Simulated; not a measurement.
# PtTb, PBE: a self-consistent calculation at fixed positions

Program: an electronic-structure code (development build), plane waves with its own PAW datasets. The cell is a known structure type with other elements put in, then strained and with its atoms displaced. It was generated, and needn't be a real material.

## Input

Lengths are in Å, energies in eV and positions fractional. Keys for the starting density, mixing and convergence are left out.

```yaml
crystal:
  lattice:
    - [3.259746, -0.03748, 0.030596]
    - [-0.03748, 3.157697, -0.04768]
    - [0.041886, -0.065275, 4.335586]
  atoms:
    - { symbol: Pt, position: [0.521325, 0.486225, 0.531977] }
    - { symbol: Tb, position: [0.957825, 0.039462, 0.04545] }
kpoints:
  mp_grid: { grid: [6, 6, 4], shift: [0.5, 0.0, 0.5] }
magnetization:
  spin_polarized: false
scf:
  occupations: { method: fermi_dirac, width: 0.023 }
  lower_state_search: "off"
hamiltonian:
  pseudopotentials: { kind: paw }
  xc: pbe
basis:
  ecutwfc: 420
```

## Result

- Free energy: -22462.9378 eV per cell, -11231.4689 eV per atom (its zero depends on the PAW datasets)
- Energy extrapolated to zero smearing: -22462.9169 eV per cell
- Valence electrons: 37
- k-points at the start of the run: 72
- Spin: not polarised

Electrons near each atom are the smooth valence density's integral over a sphere (radii in Å: Pt 1.40, Tb 1.40). The spheres may overlap, only waves up to 11 Å⁻¹ are summed, and the values aren't ionic charges.

| Atom | Electrons |
|---|---|
| Pt 1 | 16.85 |
| Tb 2 | 16.95 |

Long-wave Fourier components of the smooth valence density, as the integral over the cell of the density times exp(-iG·r), in electrons:

| h k l | d, Å | Re | Im |
|---|---|---|---|
| 0 0 1 | 4.334 | 0.17 | -1.30 |
| 1 0 0 | 3.259 | 0.36 | 4.82 |
| 0 1 0 | 3.156 | 0.36 | -3.97 |
| 1 0 1 | 2.628 | 19.3 | -3.30 |
| 0 1 -1 | 2.588 | 19.2 | 3.01 |
| 1 0 -1 | 2.582 | 17.9 | 5.97 |
| 0 1 1 | 2.516 | 17.5 | -6.09 |
| 1 -1 0 | 2.293 | 15.7 | 2.73 |
| 1 1 0 | 2.241 | 16.6 | -0.22 |
| 0 0 2 | 2.167 | 13.8 | -7.42 |
| 1 -1 1 | 2.057 | 1.78 | 4.54 |
| 1 -1 -1 | 1.999 | -0.90 | 5.68 |
| 1 1 -1 | 1.998 | 1.15 | 1.34 |
| 1 1 1 | 1.984 | 1.35 | -0.51 |

A later search on this cell and these settings reached a state 1.1 meV per atom lower, so the state above isn't the ground state. Spin polarisation was switched off, and a magnetic state may lie much lower.
